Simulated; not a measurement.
# FeSnRh2, r2SCAN with spin-orbit coupling: a self-consistent calculation at fixed positions

Program: an electronic-structure code (development build), plane waves with its own PAW datasets. The cell is a known structure type with other elements put in, then strained and with its atoms displaced. It was generated, and needn't be a real material.

## Input

Lengths are in Å, energies in eV and positions fractional. Keys for the starting density, mixing and convergence are left out.

```yaml
crystal:
  lattice:
    - [0.036452, 3.141139, 3.20163]
    - [3.129808, -0.001627, 3.239709]
    - [3.12552, 3.17493, 0.002662]
  atoms:
    - { symbol: Fe, position: [0.966645, 0.022042, 0.986723], spin: 4, spin_axis: [0.42873, -0.88529, -0.18016] }
    - { symbol: Sn, position: [0.476213, 0.497793, 0.508347] }
    - { symbol: Rh, position: [0.234291, 0.265713, 0.247407], spin: 1, spin_axis: [0.42873, -0.88529, -0.18016] }
    - { symbol: Rh, position: [0.692533, 0.741631, 0.801985], spin: 1, spin_axis: [0.42873, -0.88529, -0.18016] }
kpoints:
  mp_grid: { grid: [5, 5, 5], shift: [0.0, 0.0, 0.0] }
magnetization:
  noncollinear: true
  spin_orbit: true
scf:
  occupations: { method: fermi_dirac }
hamiltonian:
  pseudopotentials: { kind: paw_fr }
  xc: r2scan
basis:
  ecutwfc: 500
```

## Result

- Free energy: -23331.0954 eV per cell, -5832.7739 eV per atom (its zero depends on the PAW datasets)
- Energy extrapolated to zero smearing: -23331.0414 eV per cell
- Valence electrons: 64
- k-points at the start of the run: 125
- Spin: spinor wavefunctions
- Total spin moment of the cell: about (1.9, -3.8, -0.8) μB

Electrons near each atom are the smooth valence density's integral over a sphere (radii in Å: Fe 1.40, Sn 1.40, Rh 1.40). The spheres may overlap, only waves up to 11 Å⁻¹ are summed, and the values aren't ionic charges. The spin moments are the program's own, under a smooth weight round each atom that overlaps its neighbours', so an atom can show some of a neighbour's spin and they needn't add up to the total.

| Atom | Electrons | Spin moment (x, y, z), μB |
|---|---|---|
| Fe 1 | 15.31 | 1.39, -2.87, -0.58 |
| Sn 2 | 12.46 | 0.00, 0.00, 0.00 |
| Rh 3 | 16.32 | 0.19, -0.38, -0.08 |
| Rh 4 | 16.34 | 0.19, -0.39, -0.08 |

Long-wave Fourier components of the smooth valence density, as the integral over the cell of the density times exp(-iG·r), in electrons:

| h k l | d, Å | Re | Im |
|---|---|---|---|
| 0 1 0 | 3.667 | 1.04 | -1.82 |
| 1 1 1 | 3.666 | 3.83 | 0.93 |
| 0 0 1 | 3.661 | 7.22 | 0.89 |
| 1 0 0 | 3.609 | -0.26 | 0.45 |
| 1 1 0 | 3.219 | -1.50 | -2.35 |
| 1 0 1 | 3.159 | -2.71 | 2.55 |
| 0 1 1 | 3.109 | -1.75 | 2.98 |
| 0 1 -1 | 2.267 | 30.5 | 0.37 |
| 1 2 1 | 2.251 | 31.0 | 1.35 |
| 2 1 1 | 2.242 | 29.3 | 9.14 |
| 1 1 2 | 2.227 | 30.3 | 0.93 |
| 1 0 -1 | 2.222 | 28.7 | 7.90 |
| 1 -1 0 | 2.204 | 29.3 | 7.75 |
| 1 2 0 | 1.943 | 6.71 | -0.79 |

This state isn't known to be the ground state.
